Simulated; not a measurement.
# NaCd4As3, r2SCAN: a self-consistent calculation at fixed positions

Program: an electronic-structure code (development build), plane waves with its own PAW datasets. The cell matches entry 4326071 of the Crystallography Open Database, at 0.973 times its volume per atom.

## Input

Lengths are in Å, energies in eV and positions fractional. Keys for the starting density, mixing and convergence are left out.

```yaml
crystal:
  lattice:
    - [2.206954, 3.82255, 0.0]
    - [-2.206954, 3.82255, 0.0]
    - [0.0, -2.548367, 11.124444]
  atoms:
    - { symbol: Na, position: [0.5, 0.5, 0.5] }
    - { symbol: Cd, position: [0.09568, 0.09568, 0.28704] }
    - { symbol: Cd, position: [0.90432, 0.90432, 0.71296] }
    - { symbol: Cd, position: [0.29908, 0.29908, 0.89724] }
    - { symbol: Cd, position: [0.70092, 0.70092, 0.10276] }
    - { symbol: As, position: [0.22053, 0.22053, 0.66159] }
    - { symbol: As, position: [0.77947, 0.77947, 0.33841] }
    - { symbol: As, position: [0.0, 0.0, 0.0] }
kpoints:
  mp_grid: { grid: [5, 5, 2], shift: [0.0, 0.0, 0.5] }
magnetization:
  spin_polarized: false
scf:
  occupations: { method: fermi_dirac }
  lower_state_search: "off"
hamiltonian:
  pseudopotentials: { kind: paw }
  xc: r2scan
basis:
  ecutwfc: 500
```

## Result

- Free energy: -49157.4348 eV per cell, -6144.6793 eV per atom (its zero depends on the PAW datasets)
- Energy extrapolated to zero smearing: -49157.4278 eV per cell
- Valence electrons: 134
- k-points at the start of the run: 15
- Spin: not polarised

Electrons near each atom are the smooth valence density's integral over a sphere (radii in Å: Na 1.40, Cd 1.40, As 1.40). The spheres may overlap, only waves up to 11 Å⁻¹ are summed, and the values aren't ionic charges.

| Atom | Electrons |
|---|---|
| Na 1 | 8.24 |
| Cd 2 | 18.80 |
| Cd 3 | 18.80 |
| Cd 4 | 18.71 |
| Cd 5 | 18.71 |
| As 6 | 14.21 |
| As 7 | 14.21 |
| As 8 | 14.14 |

Long-wave Fourier components of the smooth valence density, as its integral over the cell times exp(-iG·r), in electrons:

| h k l | d, Å | Re | Im |
|---|---|---|---|
| 0 0 1 | 11.124 | 12.4 | 0.00 |
| 0 0 2 | 5.562 | -12.3 | 0.00 |
| 0 1 0 | 3.798 | 24.6 | 0.00 |
| 1 0 0 | 3.798 | 24.6 | 0.00 |
| 1 1 -1 | 3.798 | 24.6 | 0.00 |
| 0 1 -1 | 3.726 | -16.6 | 0.00 |
| 1 0 -1 | 3.726 | -16.6 | 0.00 |
| 1 1 0 | 3.726 | -16.6 | 0.00 |
| 0 0 3 | 3.708 | 35.7 | 0.00 |
| 0 1 1 | 3.475 | 22.4 | 0.00 |
| 1 0 1 | 3.475 | 22.4 | 0.00 |
| 1 1 -2 | 3.475 | 22.4 | 0.00 |
| 0 1 -2 | 3.317 | -35.9 | 0.00 |
| 1 0 -2 | 3.317 | -35.9 | 0.00 |

This state isn't known to be the ground state.
